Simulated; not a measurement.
# Mn2, PBE with spin-orbit coupling: a self-consistent calculation at fixed positions

Program: an electronic-structure code (development build), plane waves with its own PAW datasets. The cell is a known structure type with other elements put in, at an estimated volume. It was generated, and needn't be a real material.

## Input

Lengths are in Å, energies in eV and positions fractional. Keys for the starting density, mixing and convergence are left out.

```yaml
crystal:
  lattice:
    - [0.0, 1.932864, 1.932864]
    - [1.932864, 0.0, 1.932864]
    - [3.865728, 3.865728, 0.0]
  atoms:
    - { symbol: Mn, position: [0.0, 0.0, 0.0], spin: 3.8, spin_axis: [0.0, 0.0, 1.0] }
    - { symbol: Mn, position: [0.0, 0.0, 0.5], spin: 3.8, spin_axis: [0.29158, 0.0, 0.95655] }
kpoints:
  mp_grid: { grid: [8, 8, 4], shift: [0.0, 0.0, 0.0] }
magnetization:
  noncollinear: true
  spin_orbit: true
scf:
  occupations: { method: fermi_dirac }
hamiltonian:
  pseudopotentials: { kind: paw_fr }
  xc: pbe
basis:
  ecutwfc: 420
```

## Result

The moments were held by a constraint that the input above leaves out: spin_locking {"lock_directions": true}.

- Free energy: -7796.8612 eV per cell, -3898.4306 eV per atom (its zero depends on the PAW datasets)
- Energy extrapolated to zero smearing: -7796.7803 eV per cell
- Valence electrons: 30
- k-points at the start of the run: 132
- Spin: spinor wavefunctions
- Total spin moment of the cell: about (0.8, 0.0, 5.5) μB

Electrons near each atom are the smooth valence density's integral over a sphere (radii in Å: Mn 1.40). The spheres may overlap, only waves up to 11 Å⁻¹ are summed, and the values aren't ionic charges. The spin moments are the program's own, under a smooth weight round each atom that overlaps its neighbours', so an atom can show some of a neighbour's spin and they needn't add up to the total.

| Atom | Electrons | Spin moment (x, y, z), μB |
|---|---|---|
| Mn 1 | 14.39 | 0.01, 0.00, 2.64 |
| Mn 2 | 14.39 | 0.76, 0.00, 2.53 |

Long-wave Fourier components of the smooth valence density, as its integral over the cell times exp(-iG·r), in electrons:

| h k l | d, Å | Re | Im |
|---|---|---|---|
| 0 1 0 | 2.232 | 16.6 | 0.00 |
| 0 0 2 | 2.232 | 16.6 | 0.00 |
| 1 0 0 | 2.232 | 16.6 | 0.00 |
| 1 1 2 | 2.232 | 16.6 | 0.00 |
| 0 1 2 | 1.933 | 14.4 | 0.00 |
| 1 0 2 | 1.933 | 14.4 | 0.00 |
| 1 1 0 | 1.933 | 14.4 | 0.00 |
| 0 1 -2 | 1.367 | 8.98 | 0.00 |
| 1 2 2 | 1.367 | 8.98 | 0.00 |
| 1 -1 0 | 1.367 | 8.98 | 0.00 |
| 2 1 2 | 1.367 | 8.98 | 0.00 |
| 1 0 -2 | 1.367 | 8.98 | 0.00 |
| 1 1 4 | 1.367 | 8.98 | 0.00 |
| 1 2 0 | 1.166 | 6.35 | 0.00 |
